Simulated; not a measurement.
# TlSc3BH2Sn2Ca2, BLYP: a self-consistent calculation at fixed positions

Program: an electronic-structure code (development build), plane waves with its own PAW datasets. The cell is a stack of two films. It was generated, and needn't be a real material.

## Input

Lengths are in Å, energies in eV and positions fractional. Keys for the starting density, mixing and convergence are left out.

```yaml
crystal:
  lattice:
    - [4.45491, 0.138764, -0.019949]
    - [-0.138764, -4.619001, 0.141731]
    - [-0.057633, -0.409465, 12.35139]
  atoms:
    - { symbol: Tl, position: [0.05466, 0.755362, 0.277568] }
    - { symbol: Sc, position: [0.075965, 0.222982, 0.098995] }
    - { symbol: Sc, position: [0.587923, 0.236291, 0.268696] }
    - { symbol: Sc, position: [0.539618, 0.734378, 0.091255] }
    - { symbol: B, position: [0.555011, 0.22943, 0.097363] }
    - { symbol: H, position: [0.198885, 0.57626, 0.683646] }
    - { symbol: H, position: [0.668621, 0.084088, 0.683508] }
    - { symbol: Sn, position: [0.692712, 0.592991, 0.547801] }
    - { symbol: Sn, position: [0.148104, 0.11187, 0.827577] }
    - { symbol: Ca, position: [0.684148, 0.618113, 0.771903] }
    - { symbol: Ca, position: [0.169557, 0.09805, 0.597426] }
kpoints:
  mp_grid: { grid: [4, 4, 2], shift: [0.0, 0.0, 0.0] }
magnetization:
  spin_polarized: false
scf:
  occupations: { method: fermi_dirac }
  lower_state_search: "off"
hamiltonian:
  pseudopotentials: { kind: paw }
  xc: blyp
basis:
  ecutwfc: 420
```

## Result

- Free energy: -33811.3318 eV per cell, -3073.7574 eV per atom (its zero depends on the PAW datasets)
- Energy extrapolated to zero smearing: -33811.1885 eV per cell
- Valence electrons: 99
- k-points at the start of the run: 20
- Spin: not polarised

Electrons near each atom are the smooth valence density's integral over a sphere (radii in Å: Tl 1.40, Sc 1.40, B 1.15, H 0.66, Sn 1.40, Ca 1.40). The spheres may overlap, only waves up to 11 Å⁻¹ are summed, and the values aren't ionic charges.

| Atom | Electrons |
|---|---|
| Tl 1 | 11.40 |
| Sc 2 | 9.76 |
| Sc 3 | 9.63 |
| Sc 4 | 9.63 |
| B 5 | 3.01 |
| H 6 | 0.60 |
| H 7 | 0.60 |
| Sn 8 | 12.25 |
| Sn 9 | 12.25 |
| Ca 10 | 8.53 |
| Ca 11 | 8.51 |

Long-wave Fourier components of the smooth valence density, as its integral over the cell times exp(-iG·r), in electrons:

| h k l | d, Å | Re | Im |
|---|---|---|---|
| 0 0 1 | 12.333 | 2.57 | -3.68 |
| 0 0 2 | 6.166 | -15.1 | -17.9 |
| 0 1 0 | 4.605 | 1.78 | -1.25 |
| 1 0 0 | 4.449 | 2.27 | 1.75 |
| 0 1 1 | 4.407 | 8.83 | -5.99 |
| 0 1 -1 | 4.227 | 5.65 | -8.05 |
| 1 0 -1 | 4.193 | -2.05 | -10.8 |
| 1 0 1 | 4.176 | 2.21 | -4.98 |
| 0 0 3 | 4.111 | -12.8 | 4.58 |
| 0 1 2 | 3.807 | -5.05 | 5.21 |
| 1 0 -2 | 3.619 | -8.57 | -3.65 |
| 1 0 2 | 3.597 | -1.47 | 9.25 |
| 0 1 -2 | 3.583 | -4.84 | -2.10 |
| 1 -1 0 | 3.301 | 24.7 | -13.8 |

This state isn't known to be the ground state.
